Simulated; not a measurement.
# Ba2Mg2F8, a composed functional: a self-consistent calculation at fixed positions

Program: an electronic-structure code (development build), plane waves with its own PAW datasets. The cell is a known structure type with other elements put in, then strained and with its atoms displaced. It was generated, and needn't be a real material.

## Input

Lengths are in Å, energies in eV and positions fractional. Keys for the starting density, mixing and convergence are left out.

```yaml
crystal:
  lattice:
    - [4.260617, 0.010525, -0.004728]
    - [2.11148, -7.542399, -0.00729]
    - [0.006722, -0.003914, -6.030306]
  atoms:
    - { symbol: Ba, position: [0.830731, 0.32535, 0.536889] }
    - { symbol: Ba, position: [0.163382, 0.682237, 0.040078] }
    - { symbol: Mg, position: [0.400985, 0.159992, 0.994317] }
    - { symbol: Mg, position: [0.546577, 0.850238, 0.50583] }
    - { symbol: F, position: [0.360834, 0.342247, 0.24989] }
    - { symbol: F, position: [0.676368, 0.679062, 0.81799] }
    - { symbol: F, position: [0.33011, 0.365905, 0.791309] }
    - { symbol: F, position: [0.666881, 0.605257, 0.299058] }
    - { symbol: F, position: [0.442644, 0.065686, 0.65115] }
    - { symbol: F, position: [0.52522, 0.920144, 0.168883] }
    - { symbol: F, position: [0.904499, 0.169119, 0.997918] }
    - { symbol: F, position: [0.142143, 0.818938, 0.468462] }
kpoints:
  mp_grid: { grid: [5, 3, 3], shift: [0.0, 0.0, 0.5] }
magnetization:
  spin_polarized: false
scf:
  occupations: { method: fermi_dirac, width: 0.0867 }
  lower_state_search: "off"
hamiltonian:
  pseudopotentials: { kind: paw }
  xc: { exchange: { rpw86: 0.41, b88: 0.59 }, correlation: pbesol }
basis:
  ecutwfc: 420
```

## Result

- Free energy: -22386.8182 eV per cell, -1865.5682 eV per atom (its zero depends on the PAW datasets)
- Energy extrapolated to zero smearing: -22386.8182 eV per cell
- Valence electrons: 96
- k-points at the start of the run: 23
- Spin: not polarised

Electrons near each atom are the smooth valence density's integral over a sphere (radii in Å: Ba 1.40, Mg 1.40, F 0.96). The spheres may overlap, only waves up to 11 Å⁻¹ are summed, and the values aren't ionic charges.

| Atom | Electrons |
|---|---|
| Ba 1 | 7.33 |
| Ba 2 | 7.36 |
| Mg 3 | 9.32 |
| Mg 4 | 9.76 |
| F 5 | 6.71 |
| F 6 | 6.71 |
| F 7 | 6.74 |
| F 8 | 6.73 |
| F 9 | 6.75 |
| F 10 | 6.72 |
| F 11 | 6.70 |
| F 12 | 6.74 |

Long-wave Fourier components of the smooth valence density, as its integral over the cell times exp(-iG·r), in electrons:

| h k l | d, Å | Re | Im |
|---|---|---|---|
| 0 1 0 | 7.548 | 4.99 | 0.18 |
| 0 0 1 | 6.030 | 2.01 | -1.74 |
| 0 1 1 | 4.714 | 5.36 | -9.94 |
| 0 1 -1 | 4.708 | -7.56 | -12.8 |
| 1 0 0 | 4.106 | -24.6 | -4.11 |
| 1 1 0 | 4.095 | -16.7 | -4.18 |
| 0 2 0 | 3.774 | -17.0 | 1.79 |
| 1 0 1 | 3.397 | 2.32 | -3.85 |
| 1 1 1 | 3.392 | -3.31 | 5.96 |
| 1 0 -1 | 3.391 | 1.49 | -5.53 |
| 1 1 -1 | 3.384 | -1.32 | 14.4 |
| 1 -1 0 | 3.260 | 0.76 | -2.15 |
| 1 2 0 | 3.244 | 4.07 | -2.75 |
| 0 2 1 | 3.201 | 2.26 | -24.3 |

This state isn't known to be the ground state.
